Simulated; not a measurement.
# O6YCs2Na, r2SCAN: a self-consistent calculation at fixed positions

Program: an electronic-structure code (development build), plane waves with its own PAW datasets. The cell is a known structure type with other elements put in, then strained and with its atoms displaced. It was generated, and needn't be a real material.

## Input

Lengths are in Å, energies in eV and positions fractional. Keys for the starting density, mixing and convergence are left out.

```yaml
crystal:
  lattice:
    - [0.151452, 4.033524, 4.074776]
    - [4.566328, -0.151158, 4.377386]
    - [4.439202, 4.209007, -0.024032]
  atoms:
    - { symbol: O, position: [0.748102, 0.252574, 0.250944] }
    - { symbol: O, position: [0.256206, 0.750047, 0.252554] }
    - { symbol: O, position: [0.249395, 0.748944, 0.758783] }
    - { symbol: O, position: [0.746055, 0.243579, 0.76009] }
    - { symbol: O, position: [0.244187, 0.248593, 0.753384] }
    - { symbol: O, position: [0.754002, 0.756051, 0.241479] }
    - { symbol: "Y", position: [0.993828, 0.004832, 0.011414] }
    - { symbol: Cs, position: [0.251073, 0.253062, 0.253869] }
    - { symbol: Cs, position: [0.761831, 0.7463, 0.742512] }
    - { symbol: Na, position: [0.490577, 0.500766, 0.50596] }
kpoints:
  mp_grid: { grid: [4, 4, 4], shift: [0.0, 0.5, 0.0] }
magnetization:
  spin_polarized: false
scf:
  occupations: { method: fermi_dirac }
  lower_state_search: "off"
hamiltonian:
  pseudopotentials: { kind: paw }
  xc: r2scan
basis:
  ecutwfc: 500
```

## Result

- Free energy: -20123.2942 eV per cell, -2012.3294 eV per atom (its zero depends on the PAW datasets)
- Energy extrapolated to zero smearing: -20122.9848 eV per cell
- Valence electrons: 74
- k-points at the start of the run: 32
- Spin: not polarised

Electrons near each atom are the smooth valence density's integral over a sphere (radii in Å: O 0.95, Y 1.40, Cs 1.40, Na 1.40). The spheres may overlap, only waves up to 11 Å⁻¹ are summed, and the values aren't ionic charges.

| Atom | Electrons |
|---|---|
| O 1 | 5.45 |
| O 2 | 5.46 |
| O 3 | 5.41 |
| O 4 | 5.46 |
| O 5 | 5.46 |
| O 6 | 5.46 |
| Y 7 | 9.53 |
| Cs 8 | 6.71 |
| Cs 9 | 6.71 |
| Na 10 | 8.94 |

Long-wave Fourier components of the smooth valence density, as its integral over the cell times exp(-iG·r), in electrons:

| h k l | d, Å | Re | Im |
|---|---|---|---|
| 0 1 0 | 5.170 | 0.30 | -0.22 |
| 0 0 1 | 4.978 | 0.62 | -0.30 |
| 1 1 1 | 4.921 | 0.39 | -0.65 |
| 1 0 0 | 4.700 | 0.28 | -0.16 |
| 0 1 1 | 4.420 | 15.1 | -1.03 |
| 1 1 0 | 4.222 | 15.2 | 1.11 |
| 1 0 1 | 4.187 | 15.2 | 0.70 |
| 1 2 1 | 3.157 | 9.84 | -0.30 |
| 0 1 -1 | 3.096 | 9.57 | 0.36 |
| 1 1 2 | 3.054 | 9.35 | 0.36 |
| 1 -1 0 | 3.026 | 9.19 | 0.86 |
| 1 0 -1 | 2.959 | 8.82 | 0.97 |
| 2 1 1 | 2.864 | 8.36 | 0.03 |
| 0 2 1 | 2.703 | -1.15 | -0.29 |

This state isn't known to be the ground state.
